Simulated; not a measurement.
# Ir4Lu4Sn4, r2SCAN: a self-consistent calculation at fixed positions

Program: an electronic-structure code (development build), plane waves with its own PAW datasets. The cell is a known structure type with other elements put in, at an estimated volume. It was generated, and needn't be a real material.

## Input

Lengths are in Å, energies in eV and positions fractional. Keys for the starting density, mixing and convergence are left out.

```yaml
crystal:
  lattice:
    - [7.101424, 0.0, 0.0]
    - [0.0, 4.415931, 0.0]
    - [0.0, 0.0, 7.942044]
  atoms:
    - { symbol: Ir, position: [0.34135, 0.25, 0.43765] }
    - { symbol: Ir, position: [0.15865, 0.75, 0.93765] }
    - { symbol: Ir, position: [0.84135, 0.25, 0.06235] }
    - { symbol: Ir, position: [0.65865, 0.75, 0.56235] }
    - { symbol: Lu, position: [0.99114, 0.25, 0.6864] }
    - { symbol: Lu, position: [0.50886, 0.75, 0.1864] }
    - { symbol: Lu, position: [0.49114, 0.25, 0.8136] }
    - { symbol: Lu, position: [0.00886, 0.75, 0.3136] }
    - { symbol: Sn, position: [0.206, 0.25, 0.1151] }
    - { symbol: Sn, position: [0.294, 0.75, 0.6151] }
    - { symbol: Sn, position: [0.706, 0.25, 0.3849] }
    - { symbol: Sn, position: [0.794, 0.75, 0.8849] }
kpoints:
  mp_grid: { grid: [3, 4, 3], shift: [0.5, 0.5, 0.5] }
magnetization:
  spin_polarized: false
scf:
  occupations: { method: fermi_dirac, width: 0.1269 }
  lower_state_search: "off"
hamiltonian:
  pseudopotentials: { kind: paw }
  xc: r2scan
basis:
  ecutwfc: 500
```

## Result

- Free energy: -130933.7505 eV per cell, -10911.1459 eV per atom (its zero depends on the PAW datasets)
- Energy extrapolated to zero smearing: -130933.6349 eV per cell
- Valence electrons: 224
- k-points at the start of the run: 8
- Spin: not polarised

Electrons near each atom are the smooth valence density's integral over a sphere (radii in Å: Ir 1.40, Lu 1.40, Sn 1.40). The spheres may overlap, only waves up to 11 Å⁻¹ are summed, and the values aren't ionic charges.

| Atom | Electrons |
|---|---|
| Ir 1 | 16.05 |
| Ir 2 | 16.05 |
| Ir 3 | 16.05 |
| Ir 4 | 16.05 |
| Lu 5 | 22.81 |
| Lu 6 | 22.81 |
| Lu 7 | 22.81 |
| Lu 8 | 22.81 |
| Sn 9 | 12.61 |
| Sn 10 | 12.61 |
| Sn 11 | 12.61 |
| Sn 12 | 12.61 |

Long-wave Fourier components of the smooth valence density, as its integral over the cell times exp(-iG·r), in electrons:

| h k l | d, Å | Re | Im |
|---|---|---|---|
| 1 0 1 | 5.294 | 4.39 | 0.00 |
| 1 0 -1 | 5.294 | 4.39 | 0.00 |
| 0 0 2 | 3.971 | -14.6 | 0.00 |
| 0 1 1 | 3.860 | 26.8 | 0.00 |
| 0 1 -1 | 3.860 | -26.8 | 0.00 |
| 2 0 0 | 3.551 | 23.5 | 0.00 |
| 1 0 2 | 3.466 | -5.01 | 0.00 |
| 1 0 -2 | 3.466 | 5.01 | 0.00 |
| 1 1 1 | 3.391 | 7.21 | 0.00 |
| 1 1 -1 | 3.391 | 7.21 | 0.00 |
| 1 -1 1 | 3.391 | -7.21 | 0.00 |
| 1 -1 -1 | 3.391 | -7.21 | 0.00 |
| 2 0 1 | 3.241 | -4.46 | 0.00 |
| 2 0 -1 | 3.241 | 4.46 | 0.00 |

This state isn't known to be the ground state.
